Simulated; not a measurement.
# F12Ag2Sn2, PBEsol: a self-consistent calculation at fixed positions

Program: an electronic-structure code (development build), plane waves with its own PAW datasets. The cell is a slab in vacuum. It was generated, and needn't be a real material.

## Input

Lengths are in Å, energies in eV and positions fractional. Keys for the starting density, mixing and convergence are left out.

```yaml
crystal:
  lattice:
    - [7.680115, 0.0, 0.0]
    - [0.220609, -5.528402, 0.0]
    - [0.0, 0.0, 16.278397]
  atoms:
    - { symbol: F, position: [0.690593, 0.784509, 0.029523] }
    - { symbol: F, position: [0.213507, 0.294063, 0.21613] }
    - { symbol: F, position: [0.180804, 0.035593, 0.033668] }
    - { symbol: F, position: [0.719026, 0.595298, 0.220943] }
    - { symbol: F, position: [0.512448, 0.230424, 0.09725] }
    - { symbol: F, position: [0.046209, 0.727137, 0.276802] }
    - { symbol: F, position: [0.890245, 0.171601, 0.156488] }
    - { symbol: F, position: [0.404919, 0.678634, 0.347553] }
    - { symbol: F, position: [0.384806, 0.74337, 0.144644] }
    - { symbol: F, position: [0.940142, 0.277142, 0.332951] }
    - { symbol: F, position: [0.981488, 0.60089, 0.106572] }
    - { symbol: F, position: [0.556067, 0.114064, 0.295642] }
    - { symbol: Ag, position: [0.930289, 0.914495, 0.029956] }
    - { symbol: Ag, position: [0.477901, 0.452702, 0.219463] }
    - { symbol: Sn, position: [0.42674, 0.921209, 0.029077] }
    - { symbol: Sn, position: [0.967948, 0.444242, 0.214944] }
kpoints:
  mp_grid: { grid: [3, 3, 1], shift: [0.0, 0.0, 0.0] }
magnetization:
  spin_polarized: false
scf:
  occupations: { method: fermi_dirac }
  lower_state_search: "off"
hamiltonian:
  pseudopotentials: { kind: paw }
  xc: pbesol
basis:
  ecutwfc: 420
```

## Result

- Free energy: -36537.6607 eV per cell, -2283.6038 eV per atom (its zero depends on the PAW datasets)
- Energy extrapolated to zero smearing: -36537.3856 eV per cell
- Valence electrons: 150
- k-points at the start of the run: 5
- Spin: not polarised

Electrons near each atom are the smooth valence density's integral over a sphere (radii in Å: F 0.96, Ag 1.40, Sn 1.40). The spheres may overlap, only waves up to 11 Å⁻¹ are summed, and the values aren't ionic charges.

| Atom | Electrons |
|---|---|
| F 1 | 6.67 |
| F 2 | 6.65 |
| F 3 | 6.71 |
| F 4 | 6.67 |
| F 5 | 6.62 |
| F 6 | 6.61 |
| F 7 | 6.71 |
| F 8 | 6.37 |
| F 9 | 6.64 |
| F 10 | 6.52 |
| F 11 | 6.72 |
| F 12 | 6.41 |
| Ag 13 | 17.99 |
| Ag 14 | 17.73 |
| Sn 15 | 12.21 |
| Sn 16 | 12.76 |

Long-wave Fourier components of the smooth valence density, as its integral over the cell times exp(-iG·r), in electrons:

| h k l | d, Å | Re | Im |
|---|---|---|---|
| 0 0 1 | 16.278 | 62.9 | -99.0 |
| 0 0 2 | 8.139 | -17.8 | -41.1 |
| 1 0 0 | 7.674 | 1.27 | 2.48 |
| 1 0 1 | 6.941 | 5.36 | 5.31 |
| 1 0 -1 | 6.941 | 4.21 | 1.39 |
| 1 0 2 | 5.584 | 7.98 | -0.35 |
| 1 0 -2 | 5.584 | 4.03 | 3.80 |
| 0 1 0 | 5.528 | -3.00 | 7.22 |
| 0 0 3 | 5.426 | 15.3 | 3.18 |
| 0 1 1 | 5.235 | 16.3 | 40.2 |
| 0 1 -1 | 5.235 | 30.2 | -11.7 |
| 0 1 2 | 4.573 | 53.7 | 25.8 |
| 0 1 -2 | 4.573 | 52.2 | 22.6 |
| 1 1 0 | 4.573 | 3.12 | -2.32 |

This state isn't known to be the ground state.
